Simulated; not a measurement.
# As4Eu4Li4, r2SCAN: a self-consistent calculation at fixed positions

Program: an electronic-structure code (development build), plane waves with its own PAW datasets. The cell is a known structure type with other elements put in, at an estimated volume. It was generated, and needn't be a real material.

## Input

Lengths are in Å, energies in eV and positions fractional. Keys for the starting density, mixing and convergence are left out.

```yaml
crystal:
  lattice:
    - [7.7745798, 0.0, 0.0]
    - [0.0, 4.59186101, 0.0]
    - [0.0, 0.0, 8.17572434]
  atoms:
    - { symbol: As, position: [0.27496, 0.25, 0.40622] }
    - { symbol: As, position: [0.22504, 0.75, 0.90622] }
    - { symbol: As, position: [0.77496, 0.25, 0.09378] }
    - { symbol: As, position: [0.72504, 0.75, 0.59378] }
    - { symbol: Eu, position: [0.00642, 0.25, 0.70636] }
    - { symbol: Eu, position: [0.49358, 0.75, 0.20636] }
    - { symbol: Eu, position: [0.50642, 0.25, 0.79364] }
    - { symbol: Eu, position: [0.99358, 0.75, 0.29364] }
    - { symbol: Li, position: [0.157, 0.25, 0.074] }
    - { symbol: Li, position: [0.343, 0.75, 0.574] }
    - { symbol: Li, position: [0.657, 0.25, 0.426] }
    - { symbol: Li, position: [0.843, 0.75, 0.926] }
kpoints:
  mp_grid: { grid: [3, 4, 3], shift: [0.0, 0.5, 0.0] }
magnetization:
  spin_polarized: false
scf:
  occupations: { method: fermi_dirac, width: 0.0425 }
  lower_state_search: standard
hamiltonian:
  pseudopotentials: { kind: paw }
  xc: r2scan
basis:
  ecutwfc: 500
```

## Result

- Free energy: -55382.5368 eV per cell, -4615.2114 eV per atom (its zero depends on the PAW datasets)
- Energy extrapolated to zero smearing: -55382.4269 eV per cell
- Valence electrons: 140
- k-points at the start of the run: 18 (the crystal's symmetry wasn't imposed)
- Spin: not polarised

Electrons near each atom are the smooth valence density's integral over a sphere (radii in Å: As 1.40, Eu 1.40, Li 1.40). The spheres may overlap, only waves up to 11 Å⁻¹ are summed, and the values aren't ionic charges.

| Atom | Electrons |
|---|---|
| As 1 | 14.06 |
| As 2 | 14.06 |
| As 3 | 14.06 |
| As 4 | 14.06 |
| Eu 5 | 14.70 |
| Eu 6 | 14.70 |
| Eu 7 | 14.70 |
| Eu 8 | 14.70 |
| Li 9 | 2.65 |
| Li 10 | 2.65 |
| Li 11 | 2.65 |
| Li 12 | 2.65 |

Long-wave Fourier components of the smooth valence density, as its integral over the cell times exp(-iG·r), in electrons:

| h k l | d, Å | Re | Im |
|---|---|---|---|
| 1 0 1 | 5.634 | -3.30 | 0.00 |
| 1 0 -1 | 5.634 | -3.30 | 0.00 |
| 0 0 2 | 4.088 | -17.6 | 0.00 |
| 0 1 1 | 4.004 | 15.5 | 0.00 |
| 0 1 -1 | 4.004 | -15.5 | 0.00 |
| 2 0 0 | 3.887 | -1.63 | 0.00 |
| 1 0 2 | 3.618 | 35.1 | 0.00 |
| 1 0 -2 | 3.618 | -35.1 | 0.00 |
| 1 1 1 | 3.559 | 31.4 | 0.00 |
| 1 1 -1 | 3.559 | 31.4 | 0.00 |
| 1 -1 1 | 3.559 | -31.4 | 0.00 |
| 1 -1 -1 | 3.559 | -31.4 | 0.00 |
| 2 0 1 | 3.511 | 7.79 | 0.00 |
| 2 0 -1 | 3.511 | -7.79 | 0.00 |

This state isn't known to be the ground state.
